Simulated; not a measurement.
# Li6Ce2Hg4, PBE +U: a self-consistent calculation at fixed positions

Program: an electronic-structure code (development build), plane waves with its own PAW datasets. The cell is a known structure type with other elements put in, at an estimated volume. It was generated, and needn't be a real material.

## Input

Lengths are in Å, energies in eV and positions fractional. Keys for the starting density, mixing and convergence are left out.

```yaml
crystal:
  lattice:
    - [2.24582531, 3.88988142, 0.0]
    - [-2.24582531, 3.88988142, 0.0]
    - [0.0, 0.0, 14.35638694]
  atoms:
    - { symbol: Li, position: [0.3333, 0.3334, 0.3235] }
    - { symbol: Li, position: [0.3333, 0.3334, 0.8235] }
    - { symbol: Li, position: [0.6667, 0.6666, 0.1765] }
    - { symbol: Li, position: [0.6667, 0.6666, 0.6765] }
    - { symbol: Li, position: [0.0, 0.0, 0.25] }
    - { symbol: Li, position: [0.0, 0.0, 0.75] }
    - { symbol: Ce, position: [0.0, 0.0, 0.0], spin: 1.0 }
    - { symbol: Ce, position: [0.0, 0.0, 0.5], spin: 1.0 }
    - { symbol: Hg, position: [0.3333, 0.3334, 0.12664] }
    - { symbol: Hg, position: [0.3333, 0.3334, 0.62664] }
    - { symbol: Hg, position: [0.6667, 0.6666, 0.37336] }
    - { symbol: Hg, position: [0.6667, 0.6666, 0.87336] }
kpoints:
  mp_grid: { grid: [5, 5, 2], shift: [0.0, 0.0, 0.0] }
magnetization:
  spin_polarized: true
scf:
  occupations: { method: fermi_dirac }
hamiltonian:
  pseudopotentials: { kind: paw }
  xc: pbe
  hubbard:
    projectors: all-electron-ortho-atomic
    sites: [{ species: Ce, l: f, u: 2.88, j: 0.88 }]
basis:
  ecutwfc: 420
```

## Result

- Free energy: -69635.5706 eV per cell, -5802.9642 eV per atom (its zero depends on the PAW datasets)
- Energy extrapolated to zero smearing: -69635.4015 eV per cell
- Valence electrons: 122
- k-points at the start of the run: 26 (the crystal's symmetry wasn't imposed)
- Spin: collinear
- Total spin moment of the cell: about 2.7 μB

Electrons near each atom are the smooth valence density's integral over a sphere (radii in Å: Li 1.40, Ce 1.40, Hg 1.40). The spheres may overlap, only waves up to 11 Å⁻¹ are summed, and the values aren't ionic charges. The spin moments are the program's own, from other spheres that don't overlap.

| Atom | Electrons | Spin moment, μB |
|---|---|---|
| Li 1 | 2.81 | 0.01 |
| Li 2 | 2.81 | 0.01 |
| Li 3 | 2.81 | 0.01 |
| Li 4 | 2.81 | 0.01 |
| Li 5 | 2.63 | 0.01 |
| Li 6 | 2.63 | 0.01 |
| Ce 7 | 9.29 | 1.08 |
| Ce 8 | 9.29 | 1.08 |
| Hg 9 | 18.69 | 0.01 |
| Hg 10 | 18.69 | 0.01 |
| Hg 11 | 18.69 | 0.01 |
| Hg 12 | 18.69 | 0.01 |

Long-wave Fourier components of the smooth valence density, as its integral over the cell times exp(-iG·r), in electrons:

| h k l | d, Å | Re | Im |
|---|---|---|---|
| 0 0 2 | 7.178 | 6.53 | 0.00 |
| 0 1 0 | 3.890 | -16.9 | 0.00 |
| 1 0 0 | 3.890 | -16.9 | 0.00 |
| 1 1 0 | 3.890 | -16.9 | 0.00 |
| 0 0 4 | 3.589 | -43.2 | 0.00 |
| 0 1 2 | 3.420 | -32.1 | 0.00 |
| 0 1 -2 | 3.420 | 52.2 | 0.00 |
| 1 0 2 | 3.420 | -32.1 | 0.00 |
| 1 0 -2 | 3.420 | 52.2 | 0.00 |
| 1 1 2 | 3.420 | 52.2 | 0.00 |
| 1 1 -2 | 3.420 | -32.1 | 0.00 |
| 0 1 4 | 2.638 | 29.4 | 0.00 |
| 0 1 -4 | 2.638 | 37.7 | 0.00 |
| 1 0 4 | 2.638 | 29.4 | 0.00 |

This state isn't known to be the ground state. An open f shell has many self-consistent states, and a run often ends in a higher one.
